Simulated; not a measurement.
# Mn12Er, r2SCAN: a self-consistent calculation at fixed positions

Program: an electronic-structure code (development build), plane waves with its own PAW datasets. The cell matches entry 8104225 of the Crystallography Open Database, at 0.979 times its volume per atom.

## Input

Lengths are in Å, energies in eV and positions fractional. Keys for the starting density, mixing and convergence are left out.

```yaml
crystal:
  lattice:
    - [0.0, 0.0, 4.706588]
    - [4.239901, -4.239901, 2.353294]
    - [4.239901, 4.239901, -2.353294]
  atoms:
    - { symbol: Mn, position: [0.0, 0.36, 0.36] }
    - { symbol: Mn, position: [0.36, 0.64, 0.36] }
    - { symbol: Mn, position: [0.0, 0.64, 0.64] }
    - { symbol: Mn, position: [0.64, 0.36, 0.64] }
    - { symbol: Mn, position: [0.5, 0.0, 0.5] }
    - { symbol: Mn, position: [0.5, 0.5, 0.0] }
    - { symbol: Mn, position: [0.0, 0.0, 0.5] }
    - { symbol: Mn, position: [0.0, 0.5, 0.0] }
    - { symbol: Mn, position: [0.5, 0.78, 0.78] }
    - { symbol: Mn, position: [0.28, 0.22, 0.78] }
    - { symbol: Mn, position: [0.5, 0.22, 0.22] }
    - { symbol: Mn, position: [0.72, 0.78, 0.22] }
    - { symbol: Er, position: [0.0, 0.0, 0.0] }
kpoints:
  mp_grid: { grid: [5, 3, 3], shift: [0.5, 0.0, 0.0] }
magnetization:
  spin_polarized: false
scf:
  occupations: { method: fermi_dirac }
  lower_state_search: standard
hamiltonian:
  pseudopotentials: { kind: paw }
  xc: r2scan
basis:
  ecutwfc: 500
```

## Result

- Free energy: -58937.2678 eV per cell, -4533.6360 eV per atom (its zero depends on the PAW datasets)
- Energy extrapolated to zero smearing: -58936.7792 eV per cell
- Valence electrons: 202
- k-points at the start of the run: 16
- Spin: not polarised

Electrons near each atom are the smooth valence density's integral over a sphere (radii in Å: Mn 1.40, Er 1.40). The spheres may overlap, only waves up to 11 Å⁻¹ are summed, and the values aren't ionic charges.

| Atom | Electrons |
|---|---|
| Mn 1 | 14.73 |
| Mn 2 | 14.73 |
| Mn 3 | 14.73 |
| Mn 4 | 14.73 |
| Mn 5 | 15.10 |
| Mn 6 | 15.10 |
| Mn 7 | 15.10 |
| Mn 8 | 15.10 |
| Mn 9 | 14.88 |
| Mn 10 | 14.88 |
| Mn 11 | 14.88 |
| Mn 12 | 14.88 |
| Er 13 | 20.06 |

Long-wave Fourier components of the smooth valence density, as its integral over the cell times exp(-iG·r), in electrons:

| h k l | d, Å | Re | Im |
|---|---|---|---|
| 0 0 1 | 5.996 | -4.93 | 0.00 |
| 0 1 0 | 5.996 | -4.93 | 0.00 |
| 0 1 1 | 4.240 | -10.1 | 0.00 |
| 0 1 -1 | 4.240 | -10.1 | 0.00 |
| 1 0 0 | 4.115 | -2.92 | 0.00 |
| 1 0 -1 | 4.115 | -2.92 | 0.00 |
| 1 1 0 | 4.115 | -2.92 | 0.00 |
| 1 1 -1 | 4.115 | -2.92 | 0.00 |
| 0 0 2 | 2.998 | 9.64 | 0.00 |
| 0 2 0 | 2.998 | 9.64 | 0.00 |
| 1 0 1 | 2.953 | 12.7 | 0.00 |
| 1 0 -2 | 2.953 | 12.7 | 0.00 |
| 1 1 1 | 2.953 | 12.7 | 0.00 |
| 1 1 -2 | 2.953 | 12.7 | 0.00 |

This state isn't known to be the ground state.
